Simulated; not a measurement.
# N2Ge2Ca6, PBE: a self-consistent calculation at fixed positions

Program: an electronic-structure code (development build), plane waves with its own PAW datasets. The cell is a slab in vacuum. It was generated, and needn't be a real material.

## Input

Lengths are in Å, energies in eV and positions fractional. Keys for the starting density, mixing and convergence are left out.

```yaml
crystal:
  lattice:
    - [6.78617, 0.0, 0.0]
    - [-0.007957, 4.692619, 0.0]
    - [0.0, 0.0, 18.97494]
  atoms:
    - { symbol: "N", position: [0.85586, 0.482166, 0.133352] }
    - { symbol: "N", position: [0.332317, 0.49637, 0.307268] }
    - { symbol: Ge, position: [0.348962, 0.981769, 0.133522] }
    - { symbol: Ge, position: [0.834514, 0.98277, 0.310378] }
    - { symbol: Ca, position: [0.627396, 0.474369, 0.042832] }
    - { symbol: Ca, position: [0.100648, 0.49955, 0.222232] }
    - { symbol: Ca, position: [0.121238, 0.483288, 0.044344] }
    - { symbol: Ca, position: [0.590758, 0.48825, 0.222755] }
    - { symbol: Ca, position: [0.866773, 0.996434, 0.132294] }
    - { symbol: Ca, position: [0.33817, 0.974519, 0.306959] }
kpoints:
  mp_grid: { grid: [3, 4, 1], shift: [0.0, 0.0, 0.0] }
magnetization:
  spin_polarized: false
scf:
  occupations: { method: fermi_dirac }
  lower_state_search: "off"
hamiltonian:
  pseudopotentials: { kind: paw }
  xc: pbe
basis:
  ecutwfc: 420
```

## Result

- Free energy: -20260.9904 eV per cell, -2026.0990 eV per atom (its zero depends on the PAW datasets)
- Energy extrapolated to zero smearing: -20260.8166 eV per cell
- Valence electrons: 98
- k-points at the start of the run: 7
- Spin: not polarised

Electrons near each atom are the smooth valence density's integral over a sphere (radii in Å: N 1.02, Ge 1.40, Ca 1.40). The spheres may overlap, only waves up to 11 Å⁻¹ are summed, and the values aren't ionic charges.

| Atom | Electrons |
|---|---|
| N 1 | 4.79 |
| N 2 | 4.65 |
| Ge 3 | 12.77 |
| Ge 4 | 12.57 |
| Ca 5 | 8.48 |
| Ca 6 | 8.64 |
| Ca 7 | 8.44 |
| Ca 8 | 8.55 |
| Ca 9 | 8.63 |
| Ca 10 | 8.55 |

Long-wave Fourier components of the smooth valence density, as its integral over the cell times exp(-iG·r), in electrons:

| h k l | d, Å | Re | Im |
|---|---|---|---|
| 0 0 1 | 18.975 | 31.0 | -72.7 |
| 0 0 2 | 9.488 | -24.9 | -24.9 |
| 1 0 0 | 6.786 | 0.78 | -0.93 |
| 1 0 1 | 6.390 | -0.21 | -0.39 |
| 1 0 -1 | 6.390 | 2.20 | 0.07 |
| 0 0 3 | 6.325 | 5.09 | -1.62 |
| 1 0 2 | 5.519 | 0.03 | 0.20 |
| 1 0 -2 | 5.519 | 1.63 | 2.49 |
| 0 0 4 | 4.744 | -2.92 | -22.8 |
| 0 1 0 | 4.693 | -0.30 | 0.85 |
| 1 0 3 | 4.627 | 0.23 | -0.38 |
| 1 0 -3 | 4.627 | -1.37 | 2.66 |
| 0 1 1 | 4.555 | -9.74 | -7.65 |
| 0 1 -1 | 4.555 | -13.4 | 3.46 |

This state isn't known to be the ground state.
